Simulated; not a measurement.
# Lu4Mg4I2Pt6, a composed functional: a self-consistent calculation at fixed positions

Program: an electronic-structure code (development build), plane waves with its own PAW datasets. The cell is a stack of two films. It was generated, and needn't be a real material.

## Input

Lengths are in Å, energies in eV and positions fractional. Keys for the starting density, mixing and convergence are left out.

```yaml
crystal:
  lattice:
    - [4.103951, 0.000546, 0.001582]
    - [0.000546, 4.100519, -0.002607]
    - [0.009101, -0.014999, 23.585325]
  atoms:
    - { symbol: Lu, position: [0.85581, 0.086913, 0.091556] }
    - { symbol: Lu, position: [0.808575, 0.124612, 0.240984] }
    - { symbol: Lu, position: [0.881034, 0.17631, 0.360288] }
    - { symbol: Lu, position: [0.89064, 0.101445, 0.495289] }
    - { symbol: Mg, position: [0.362858, 0.691483, 0.042073] }
    - { symbol: Mg, position: [0.3365, 0.639714, 0.163108] }
    - { symbol: Mg, position: [0.276518, 0.622387, 0.295751] }
    - { symbol: Mg, position: [0.377625, 0.642933, 0.430842] }
    - { symbol: I, position: [0.756501, 0.912212, 0.607824] }
    - { symbol: I, position: [0.825965, 0.964009, 0.816413] }
    - { symbol: Pt, position: [0.374754, 0.405555, 0.60161] }
    - { symbol: Pt, position: [0.307382, 0.426477, 0.826019] }
    - { symbol: Pt, position: [0.877685, 0.335187, 0.715414] }
    - { symbol: Pt, position: [0.909966, 0.373585, 0.956379] }
    - { symbol: Pt, position: [0.234201, 0.926125, 0.72665] }
    - { symbol: Pt, position: [0.250529, 0.885853, 0.919093] }
kpoints:
  mp_grid: { grid: [5, 5, 1], shift: [0.5, 0.0, 0.5] }
magnetization:
  spin_polarized: false
scf:
  occupations: { method: fermi_dirac }
  lower_state_search: "off"
hamiltonian:
  pseudopotentials: { kind: paw }
  xc: { exchange: r2scan, correlation: pbesol }
basis:
  ecutwfc: 500
```

## Result

- Free energy: -157103.3271 eV per cell, -9818.9579 eV per atom (its zero depends on the PAW datasets)
- Energy extrapolated to zero smearing: -157103.1038 eV per cell
- Valence electrons: 282
- k-points at the start of the run: 13
- Spin: not polarised

Electrons near each atom are the smooth valence density's integral over a sphere (radii in Å: Lu 1.40, Mg 1.40, I 1.40, Pt 1.40). The spheres may overlap, only waves up to 11 Å⁻¹ are summed, and the values aren't ionic charges.

| Atom | Electrons |
|---|---|
| Lu 1 | 22.73 |
| Lu 2 | 22.82 |
| Lu 3 | 22.87 |
| Lu 4 | 22.75 |
| Mg 5 | 8.93 |
| Mg 6 | 8.89 |
| Mg 7 | 9.03 |
| Mg 8 | 8.90 |
| I 9 | 15.21 |
| I 10 | 15.05 |
| Pt 11 | 16.92 |
| Pt 12 | 16.82 |
| Pt 13 | 17.07 |
| Pt 14 | 16.74 |
| Pt 15 | 17.10 |
| Pt 16 | 16.78 |

Long-wave Fourier components of the smooth valence density, as its integral over the cell times exp(-iG·r), in electrons:

| h k l | d, Å | Re | Im |
|---|---|---|---|
| 0 0 1 | 23.585 | -1.60 | 18.2 |
| 0 0 2 | 11.793 | -13.3 | 4.82 |
| 0 0 3 | 7.862 | 2.19 | -0.60 |
| 0 0 4 | 5.896 | -0.04 | -12.0 |
| 0 0 5 | 4.717 | -9.12 | 1.75 |
| 1 0 0 | 4.104 | 47.3 | 24.4 |
| 0 1 0 | 4.101 | 42.2 | -39.2 |
| 1 0 1 | 4.044 | 28.7 | -24.7 |
| 1 0 -1 | 4.043 | -27.6 | -10.0 |
| 0 1 -1 | 4.041 | 5.06 | 26.2 |
| 0 1 1 | 4.039 | -17.5 | 6.35 |
| 0 0 6 | 3.931 | -26.7 | 12.0 |
| 1 0 2 | 3.877 | 15.4 | 16.7 |
| 1 0 -2 | 3.875 | -13.1 | -12.4 |

This state isn't known to be the ground state.
